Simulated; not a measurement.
# Au4Tm2In2, r2SCAN: a self-consistent calculation at fixed positions

Program: an electronic-structure code (development build), plane waves with its own PAW datasets. The cell is strained, with displaced atoms. It was generated, and needn't be a real material.

## Input

Lengths are in Å, energies in eV and positions fractional. Keys for the starting density, mixing and convergence are left out.

```yaml
crystal:
  lattice:
    - [-3.462711, 6.90984, 3.454917]
    - [3.416986, -0.041069, 3.491329]
    - [3.339525, 3.375131, 0.036392]
  atoms:
    - { symbol: Au, position: [0.148371, 0.367381, 0.218222], spin: 0.0 }
    - { symbol: Au, position: [0.615439, 0.867903, 0.251514], spin: 0.0 }
    - { symbol: Au, position: [0.386109, 0.149222, 0.735236], spin: 0.0 }
    - { symbol: Au, position: [0.873592, 0.587599, 0.776994], spin: 0.0 }
    - { symbol: Tm, position: [0.234538, 0.73465, 0.519978], spin: 2.0 }
    - { symbol: Tm, position: [0.767771, 0.298312, 0.544358], spin: -2.0 }
    - { symbol: In, position: [0.974846, 0.98756, 0.005059], spin: 0.0 }
    - { symbol: In, position: [0.480282, 0.506164, 0.044659], spin: 0.0 }
kpoints:
  mp_grid: { grid: [3, 4, 5], shift: [0.5, 0.0, 0.5] }
magnetization:
  spin_polarized: true
scf:
  occupations: { method: fermi_dirac }
hamiltonian:
  pseudopotentials: { kind: paw }
  xc: r2scan
basis:
  ecutwfc: 500
```

## Result

- Free energy: -89727.8794 eV per cell, -11215.9849 eV per atom (its zero depends on the PAW datasets)
- Energy extrapolated to zero smearing: -89727.7657 eV per cell
- Valence electrons: 148
- k-points at the start of the run: 31
- Spin: collinear
- Total spin moment of the cell: about 0.0 μB

Electrons near each atom are the smooth valence density's integral over a sphere (radii in Å: Au 1.40, Tm 1.40, In 1.40). The spheres may overlap, only waves up to 11 Å⁻¹ are summed, and the values aren't ionic charges. The spin moments are the program's own, from other spheres that don't overlap.

| Atom | Electrons | Spin moment, μB |
|---|---|---|
| Au 1 | 18.02 | 0.00 |
| Au 2 | 17.93 | 0.00 |
| Au 3 | 17.95 | 0.00 |
| Au 4 | 18.08 | 0.00 |
| Tm 5 | 20.90 | 1.63 |
| Tm 6 | 21.01 | -1.63 |
| In 7 | 11.54 | 0.00 |
| In 8 | 11.57 | 0.00 |

Long-wave Fourier components of the smooth valence density, as the integral over the cell of the density times exp(-iG·r), in electrons:

| h k l | d, Å | Re | Im |
|---|---|---|---|
| 1 0 0 | 7.961 | 0.78 | -1.08 |
| 0 1 0 | 4.188 | -11.1 | -2.32 |
| 0 1 1 | 4.085 | 9.46 | -3.35 |
| 1 0 1 | 4.085 | -4.35 | 5.75 |
| 1 -1 0 | 4.009 | -16.8 | -1.07 |
| 2 0 0 | 3.981 | -18.1 | 6.25 |
| 1 1 1 | 3.944 | -17.1 | 10.4 |
| 0 0 1 | 3.889 | -13.1 | 4.36 |
| 1 1 0 | 3.464 | -3.01 | -1.23 |
| 2 0 1 | 3.424 | -3.91 | -2.54 |
| 1 -1 -1 | 3.388 | -3.46 | 19.8 |
| 2 -1 0 | 3.178 | 0.70 | -6.26 |
| 2 1 1 | 3.159 | -10.4 | 8.81 |
| 1 0 -1 | 3.103 | 5.49 | -2.84 |

This state isn't known to be the ground state. An open f shell has many self-consistent states, and a run often ends in a higher one.
